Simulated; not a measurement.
# IrMo2In8, PBE: a self-consistent calculation at fixed positions

Program: an electronic-structure code (development build), plane waves with its own PAW datasets. The cell is a known structure type with other elements put in, at an estimated volume. It was generated, and needn't be a real material.

## Input

Lengths are in Å, energies in eV and positions fractional. Keys for the starting density, mixing and convergence are left out.

```yaml
crystal:
  lattice:
    - [4.51909, 0.0, 0.0]
    - [0.0, 4.51909, 0.0]
    - [0.0, 0.0, 11.823001]
  atoms:
    - { symbol: Ir, position: [0.0, 0.0, 0.5] }
    - { symbol: Mo, position: [0.0, 0.0, 0.80526] }
    - { symbol: Mo, position: [0.0, 0.0, 0.19474] }
    - { symbol: In, position: [0.5, 0.0, 0.0] }
    - { symbol: In, position: [0.0, 0.5, 0.0] }
    - { symbol: In, position: [0.0, 0.5, 0.61836] }
    - { symbol: In, position: [0.5, 0.0, 0.61836] }
    - { symbol: In, position: [0.0, 0.5, 0.38164] }
    - { symbol: In, position: [0.5, 0.0, 0.38164] }
    - { symbol: In, position: [0.5, 0.5, 0.80366] }
    - { symbol: In, position: [0.5, 0.5, 0.19634] }
kpoints:
  mp_grid: { grid: [4, 4, 2], shift: [0.5, 0.5, 0.5] }
magnetization:
  spin_polarized: false
scf:
  occupations: { method: cold, width: 0.0223 }
  lower_state_search: "off"
hamiltonian:
  pseudopotentials: { kind: paw }
  xc: pbe
basis:
  ecutwfc: 420
```

## Result

- Free energy: -66625.3880 eV per cell, -6056.8535 eV per atom (its zero depends on the PAW datasets)
- Energy extrapolated to zero smearing: -66625.3879 eV per cell
- Valence electrons: 149
- k-points at the start of the run: 3
- Spin: not polarised

Electrons near each atom are the smooth valence density's integral over a sphere (radii in Å: Ir 1.40, Mo 1.40, In 1.40). The spheres may overlap, only waves up to 11 Å⁻¹ are summed, and the values aren't ionic charges.

| Atom | Electrons |
|---|---|
| Ir 1 | 16.25 |
| Mo 2 | 12.28 |
| Mo 3 | 12.28 |
| In 4 | 11.40 |
| In 5 | 11.40 |
| In 6 | 11.62 |
| In 7 | 11.62 |
| In 8 | 11.62 |
| In 9 | 11.62 |
| In 10 | 11.44 |
| In 11 | 11.44 |

Long-wave Fourier components of the smooth valence density, as its integral over the cell times exp(-iG·r), in electrons:

| h k l | d, Å | Re | Im |
|---|---|---|---|
| 0 0 1 | 11.823 | -10.8 | 0.00 |
| 0 0 2 | 5.912 | 5.05 | 0.00 |
| 0 1 0 | 4.519 | 14.7 | 0.00 |
| 1 0 0 | 4.519 | 14.7 | 0.00 |
| 0 1 1 | 4.221 | -12.4 | 0.00 |
| 0 1 -1 | 4.221 | -12.4 | 0.00 |
| 1 0 1 | 4.221 | -12.4 | 0.00 |
| 1 0 -1 | 4.221 | -12.4 | 0.00 |
| 0 0 3 | 3.941 | -3.86 | 0.00 |
| 0 1 2 | 3.590 | 11.3 | 0.00 |
| 0 1 -2 | 3.590 | 11.3 | 0.00 |
| 1 0 2 | 3.590 | 11.3 | 0.00 |
| 1 0 -2 | 3.590 | 11.3 | 0.00 |
| 1 1 0 | 3.196 | -4.96 | 0.00 |

This state isn't known to be the ground state.
